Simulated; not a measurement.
# Br4Be2, BLYP: a self-consistent calculation at fixed positions

Program: an electronic-structure code (development build), plane waves with its own PAW datasets. The cell is strained, with displaced atoms. It was generated, and needn't be a real material.

## Input

Lengths are in Å, energies in eV and positions fractional. Keys for the starting density, mixing and convergence are left out.

```yaml
crystal:
  lattice:
    - [-0.029611, -0.012424, 5.453169]
    - [5.534212, -0.002141, -0.02975]
    - [2.779911, 5.170588, -2.753121]
  atoms:
    - { symbol: Br, position: [0.118795, 0.094739, 0.238396] }
    - { symbol: Br, position: [0.891351, 0.902864, 0.771498] }
    - { symbol: Br, position: [0.376471, 0.327427, 0.767249] }
    - { symbol: Br, position: [0.619547, 0.682217, 0.222312] }
    - { symbol: Be, position: [0.254417, 0.988481, 0.002811] }
    - { symbol: Be, position: [0.747693, 0.002894, 0.991135] }
kpoints:
  mp_grid: { grid: [4, 4, 4], shift: [0.5, 0.0, 0.5] }
magnetization:
  spin_polarized: false
scf:
  occupations: { method: fermi_dirac }
  lower_state_search: "off"
hamiltonian:
  pseudopotentials: { kind: paw }
  xc: blyp
basis:
  ecutwfc: 420
```

## Result

- Free energy: -11371.3104 eV per cell, -1895.2184 eV per atom (its zero depends on the PAW datasets)
- Energy extrapolated to zero smearing: -11371.3104 eV per cell
- Valence electrons: 32
- k-points at the start of the run: 32
- Spin: not polarised

Electrons near each atom are the smooth valence density's integral over a sphere (radii in Å: Br 1.40, Be 1.31). The spheres may overlap, only waves up to 11 Å⁻¹ are summed, and the values aren't ionic charges.

| Atom | Electrons |
|---|---|
| Br 1 | 6.18 |
| Br 2 | 6.23 |
| Br 3 | 6.20 |
| Br 4 | 6.24 |
| Be 5 | 2.40 |
| Be 6 | 2.36 |

Long-wave Fourier components of the smooth valence density, as its integral over the cell times exp(-iG·r), in electrons:

| h k l | d, Å | Re | Im |
|---|---|---|---|
| 0 0 1 | 5.165 | 5.02 | 0.05 |
| 0 1 0 | 4.880 | 6.12 | 0.23 |
| 0 1 1 | 4.877 | 5.76 | 0.21 |
| 1 0 -1 | 4.831 | -0.53 | 0.17 |
| 1 0 0 | 4.813 | 0.28 | -0.35 |
| 1 -1 -1 | 3.905 | -0.01 | -0.03 |
| 1 1 0 | 3.863 | -0.39 | -0.01 |
| 1 -1 -2 | 3.119 | -12.0 | 0.00 |
| 1 -1 0 | 3.111 | 11.8 | 0.01 |
| 1 1 -1 | 3.099 | 11.5 | -0.24 |
| 1 1 1 | 3.088 | -11.6 | 0.22 |
| 0 1 -1 | 2.925 | -0.82 | 0.49 |
| 0 1 2 | 2.923 | -0.56 | 0.49 |
| 1 0 -2 | 2.918 | -0.52 | -0.26 |

This state isn't known to be the ground state.
